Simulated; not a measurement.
# S2TbRb, PBE: a self-consistent calculation at fixed positions

Program: an electronic-structure code (development build), plane waves with its own PAW datasets. The cell is a crystal's, with a point defect. It was generated, and needn't be a real material.

## Input

Lengths are in Å, energies in eV and positions fractional. Keys for the starting density, mixing and convergence are left out.

```yaml
crystal:
  lattice:
    - [2.111052, 3.58645, 0.021695]
    - [-2.155517, 3.612121, -0.022022]
    - [-2.058997, 1.212242, 7.753715]
  atoms:
    - { symbol: S, position: [0.485058, 0.997337, 0.499713] }
    - { symbol: Tb, position: [0.230875, 0.531117, 0.692331] }
    - { symbol: S, position: [0.769192, 0.471411, 0.310003] }
    - { symbol: Rb, position: [0.055382, 0.974709, 0.002618] }
kpoints:
  mp_grid: { grid: [5, 5, 3], shift: [0.0, 0.5, 0.5] }
magnetization:
  spin_polarized: false
scf:
  occupations: { method: fermi_dirac }
  lower_state_search: "off"
hamiltonian:
  pseudopotentials: { kind: paw }
  xc: pbe
basis:
  ecutwfc: 420
```

## Result

- Free energy: -15010.3506 eV per cell, -3752.5876 eV per atom (its zero depends on the PAW datasets)
- Energy extrapolated to zero smearing: -15009.8899 eV per cell
- Valence electrons: 40
- k-points at the start of the run: 38
- Spin: not polarised

Electrons near each atom are the smooth valence density's integral over a sphere (radii in Å: S 1.32, Tb 1.40, Rb 1.40). The spheres may overlap, only waves up to 11 Å⁻¹ are summed, and the values aren't ionic charges.

| Atom | Electrons |
|---|---|
| S 1 | 5.15 |
| Tb 2 | 16.87 |
| S 3 | 5.03 |
| Rb 4 | 7.49 |

Long-wave Fourier components of the smooth valence density, as the integral over the cell of the density times exp(-iG·r), in electrons:

| h k l | d, Å | Re | Im |
|---|---|---|---|
| 0 0 1 | 7.774 | -5.81 | 10.9 |
| 0 0 2 | 3.887 | -4.10 | -6.97 |
| 0 1 1 | 3.634 | 4.42 | -8.88 |
| 1 0 0 | 3.616 | 3.32 | -11.6 |
| 1 1 0 | 3.557 | 2.70 | 8.25 |
| 0 1 0 | 3.536 | -7.80 | 2.92 |
| 1 0 -1 | 3.466 | -7.78 | 1.11 |
| 1 1 1 | 3.439 | -7.38 | -3.37 |
| 1 0 1 | 3.119 | 20.0 | 2.93 |
| 0 1 2 | 3.093 | 19.7 | 5.06 |
| 1 1 -1 | 3.062 | 20.0 | -4.27 |
| 0 1 -1 | 2.919 | 8.82 | 8.21 |
| 1 0 -2 | 2.850 | 9.12 | 5.85 |
| 1 1 2 | 2.850 | 9.73 | -8.21 |

This state isn't known to be the ground state. Spin polarisation was switched off, and a magnetic state may lie much lower.
